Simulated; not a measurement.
# B2La2N2Ni2, r2SCAN: a self-consistent calculation at fixed positions

Program: an electronic-structure code (development build), plane waves with its own PAW datasets. The cell is strained, with displaced atoms. It was generated, and needn't be a real material.

## Input

Lengths are in Å, energies in eV and positions fractional. Keys for the starting density, mixing and convergence are left out.

```yaml
crystal:
  lattice:
    - [3.786237, 0.068356, 0.015145]
    - [0.068356, 3.723374, -0.021009]
    - [0.031022, -0.043032, 7.427684]
  atoms:
    - { symbol: B, position: [0.740926, 0.736879, 0.4395] }
    - { symbol: B, position: [0.245337, 0.243009, 0.574191] }
    - { symbol: La, position: [0.246033, 0.257583, 0.177204] }
    - { symbol: La, position: [0.74168, 0.750226, 0.833561] }
    - { symbol: "N", position: [0.751706, 0.740832, 0.186107] }
    - { symbol: "N", position: [0.246614, 0.255203, 0.810705] }
    - { symbol: Ni, position: [0.751845, 0.239523, 0.502311] }
    - { symbol: Ni, position: [0.246049, 0.755295, 0.509063] }
kpoints:
  mp_grid: { grid: [5, 5, 3], shift: [0.5, 0.0, 0.0] }
magnetization:
  spin_polarized: false
scf:
  occupations: { method: fermi_dirac }
  lower_state_search: "off"
hamiltonian:
  pseudopotentials: { kind: paw }
  xc: r2scan
basis:
  ecutwfc: 500
```

## Result

- Free energy: -25308.2625 eV per cell, -3163.5328 eV per atom (its zero depends on the PAW datasets)
- Energy extrapolated to zero smearing: -25308.2340 eV per cell
- Valence electrons: 74
- k-points at the start of the run: 38
- Spin: not polarised

Electrons near each atom are the smooth valence density's integral over a sphere (radii in Å: B 1.15, La 1.40, N 1.02, Ni 1.38). The spheres may overlap, only waves up to 11 Å⁻¹ are summed, and the values aren't ionic charges.

| Atom | Electrons |
|---|---|
| B 1 | 3.22 |
| B 2 | 3.31 |
| La 3 | 8.29 |
| La 4 | 8.30 |
| N 5 | 4.76 |
| N 6 | 4.80 |
| Ni 7 | 18.63 |
| Ni 8 | 18.64 |

Long-wave Fourier components of the smooth valence density, as its integral over the cell times exp(-iG·r), in electrons:

| h k l | d, Å | Re | Im |
|---|---|---|---|
| 0 0 1 | 7.427 | -26.8 | 1.17 |
| 1 0 0 | 3.784 | 0.48 | 0.01 |
| 0 1 0 | 3.721 | 0.79 | 0.03 |
| 0 0 2 | 3.714 | 20.4 | -2.03 |
| 1 0 1 | 3.383 | -0.13 | 0.07 |
| 1 0 -1 | 3.360 | -0.93 | 0.49 |
| 0 1 -1 | 3.343 | -0.82 | -0.11 |
| 0 1 1 | 3.312 | -2.33 | 0.71 |
| 1 1 0 | 2.703 | 10.6 | 0.12 |
| 1 0 2 | 2.662 | -3.06 | 0.38 |
| 0 1 -2 | 2.644 | 2.77 | 0.52 |
| 1 0 -2 | 2.639 | 3.78 | 0.95 |
| 0 1 2 | 2.613 | 0.35 | 0.52 |
| 1 -1 0 | 2.606 | -11.0 | 0.54 |

This state isn't known to be the ground state.
